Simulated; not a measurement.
# Tl4S6Zr2, a composed functional: a self-consistent calculation at fixed positions

Program: an electronic-structure code (development build), plane waves with its own PAW datasets. The cell is a crystal's, with a point defect. It was generated, and needn't be a real material.

## Input

Lengths are in Å, energies in eV and positions fractional. Keys for the starting density, mixing and convergence are left out.

```yaml
crystal:
  lattice:
    - [7.735989, 0.020832, -0.061249]
    - [0.009908, 3.941886, 0.145063]
    - [-1.385415, 0.389016, 10.412099]
  atoms:
    - { symbol: Tl, position: [0.064085, 0.224219, 0.65406] }
    - { symbol: Tl, position: [0.934966, 0.730826, 0.320652] }
    - { symbol: Tl, position: [0.747183, 0.265671, 0.006426] }
    - { symbol: S, position: [0.240294, 0.74179, 0.997884] }
    - { symbol: Zr, position: [0.40571, 0.24374, 0.328596] }
    - { symbol: Zr, position: [0.583017, 0.761258, 0.660283] }
    - { symbol: S, position: [0.137476, 0.292146, 0.19923] }
    - { symbol: S, position: [0.881606, 0.741872, 0.81891] }
    - { symbol: S, position: [0.460655, 0.21999, 0.782366] }
    - { symbol: S, position: [0.547743, 0.750257, 0.201153] }
    - { symbol: Tl, position: [0.700997, 0.255932, 0.51596] }
    - { symbol: S, position: [0.31201, 0.764012, 0.478174] }
kpoints:
  mp_grid: { grid: [3, 5, 2], shift: [0.5, 0.5, 0.5] }
magnetization:
  spin_polarized: false
scf:
  occupations: { method: fermi_dirac, width: 0.0199 }
  lower_state_search: "off"
hamiltonian:
  pseudopotentials: { kind: paw }
  xc: { exchange: { b88: 0.57, rpw86: 0.43 }, correlation: lda }
basis:
  ecutwfc: 420
```

## Result

- Free energy: -60473.6536 eV per cell, -5039.4711 eV per atom (its zero depends on the PAW datasets)
- Energy extrapolated to zero smearing: -60473.6450 eV per cell
- Valence electrons: 112
- k-points at the start of the run: 15
- Spin: not polarised

Electrons near each atom are the smooth valence density's integral over a sphere (radii in Å: Tl 1.40, S 1.32, Zr 1.40). The spheres may overlap, only waves up to 11 Å⁻¹ are summed, and the values aren't ionic charges.

| Atom | Electrons |
|---|---|
| Tl 1 | 11.20 |
| Tl 2 | 11.23 |
| Tl 3 | 11.17 |
| S 4 | 4.89 |
| Zr 5 | 10.06 |
| Zr 6 | 10.07 |
| S 7 | 5.35 |
| S 8 | 5.25 |
| S 9 | 5.31 |
| S 10 | 5.27 |
| Tl 11 | 11.56 |
| S 12 | 5.44 |

Long-wave Fourier components of the smooth valence density, as the integral over the cell of the density times exp(-iG·r), in electrons:

| h k l | d, Å | Re | Im |
|---|---|---|---|
| 0 0 1 | 10.379 | -16.2 | -1.36 |
| 1 0 0 | 7.660 | -4.79 | 11.5 |
| 1 0 -1 | 6.623 | 10.9 | 1.84 |
| 1 0 1 | 5.787 | -2.87 | 0.18 |
| 0 0 2 | 5.190 | -4.42 | -3.71 |
| 1 0 -2 | 4.607 | -5.28 | 9.76 |
| 1 0 2 | 4.041 | -1.12 | 11.1 |
| 0 1 0 | 3.934 | -0.26 | -9.68 |
| 2 0 0 | 3.830 | 2.41 | -2.88 |
| 0 1 1 | 3.773 | 1.18 | 4.89 |
| 2 0 -1 | 3.769 | -22.5 | 1.37 |
| 0 1 -1 | 3.591 | -5.02 | -2.12 |
| 1 1 0 | 3.521 | 0.14 | 0.04 |
| 1 -1 0 | 3.478 | -3.44 | -3.13 |

This state isn't known to be the ground state.
